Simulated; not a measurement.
# AlPSb4, PBE: a self-consistent calculation at fixed positions

Program: an electronic-structure code (development build), plane waves with its own PAW datasets. The cell is a known structure type with other elements put in, at an estimated volume. It was generated, and needn't be a real material.

## Input

Lengths are in Å, energies in eV and positions fractional. Keys for the starting density, mixing and convergence are left out.

```yaml
crystal:
  lattice:
    - [5.207386, 0.0, 0.0]
    - [0.0, 3.400132, 0.0]
    - [0.248416, 0.0, 5.470401]
  atoms:
    - { symbol: Al, position: [0.0, 0.0, 0.0] }
    - { symbol: P, position: [0.5, 0.5, 0.5] }
    - { symbol: Sb, position: [0.69, 0.0, 0.33] }
    - { symbol: Sb, position: [0.31, 0.0, 0.67] }
    - { symbol: Sb, position: [0.774, 0.5, 0.814] }
    - { symbol: Sb, position: [0.226, 0.5, 0.186] }
kpoints:
  mp_grid: { grid: [4, 5, 4], shift: [0.5, 0.5, 0.5] }
magnetization:
  spin_polarized: false
scf:
  occupations: { method: fermi_dirac }
  lower_state_search: "off"
hamiltonian:
  pseudopotentials: { kind: paw }
  xc: pbe
basis:
  ecutwfc: 420
```

## Result

- Free energy: -27214.2616 eV per cell, -4535.7103 eV per atom (its zero depends on the PAW datasets)
- Energy extrapolated to zero smearing: -27214.2129 eV per cell
- Valence electrons: 68
- k-points at the start of the run: 24
- Spin: not polarised

Electrons near each atom are the smooth valence density's integral over a sphere (radii in Å: Al 1.40, P 1.39, Sb 1.40). The spheres may overlap, only waves up to 11 Å⁻¹ are summed, and the values aren't ionic charges.

| Atom | Electrons |
|---|---|
| Al 1 | 3.66 |
| P 2 | 6.82 |
| Sb 3 | 14.05 |
| Sb 4 | 14.05 |
| Sb 5 | 13.72 |
| Sb 6 | 13.72 |

Long-wave Fourier components of the smooth valence density, as its integral over the cell times exp(-iG·r), in electrons:

| h k l | d, Å | Re | Im |
|---|---|---|---|
| 0 0 1 | 5.470 | -4.03 | 0.00 |
| 1 0 0 | 5.202 | -7.09 | 0.00 |
| 1 0 1 | 3.858 | 6.94 | 0.00 |
| 1 0 -1 | 3.687 | 10.6 | 0.00 |
| 0 1 0 | 3.400 | -1.40 | 0.00 |
| 0 1 1 | 2.888 | -12.8 | 0.00 |
| 0 1 -1 | 2.888 | -12.8 | 0.00 |
| 1 1 0 | 2.846 | -6.68 | 0.00 |
| 1 -1 0 | 2.846 | -6.68 | 0.00 |
| 0 0 2 | 2.735 | -18.2 | 0.00 |
| 2 0 0 | 2.601 | -24.7 | 0.00 |
| 1 1 1 | 2.551 | 27.2 | 0.00 |
| 1 -1 1 | 2.551 | 27.2 | 0.00 |
| 1 1 -1 | 2.500 | -25.2 | 0.00 |

This state isn't known to be the ground state.
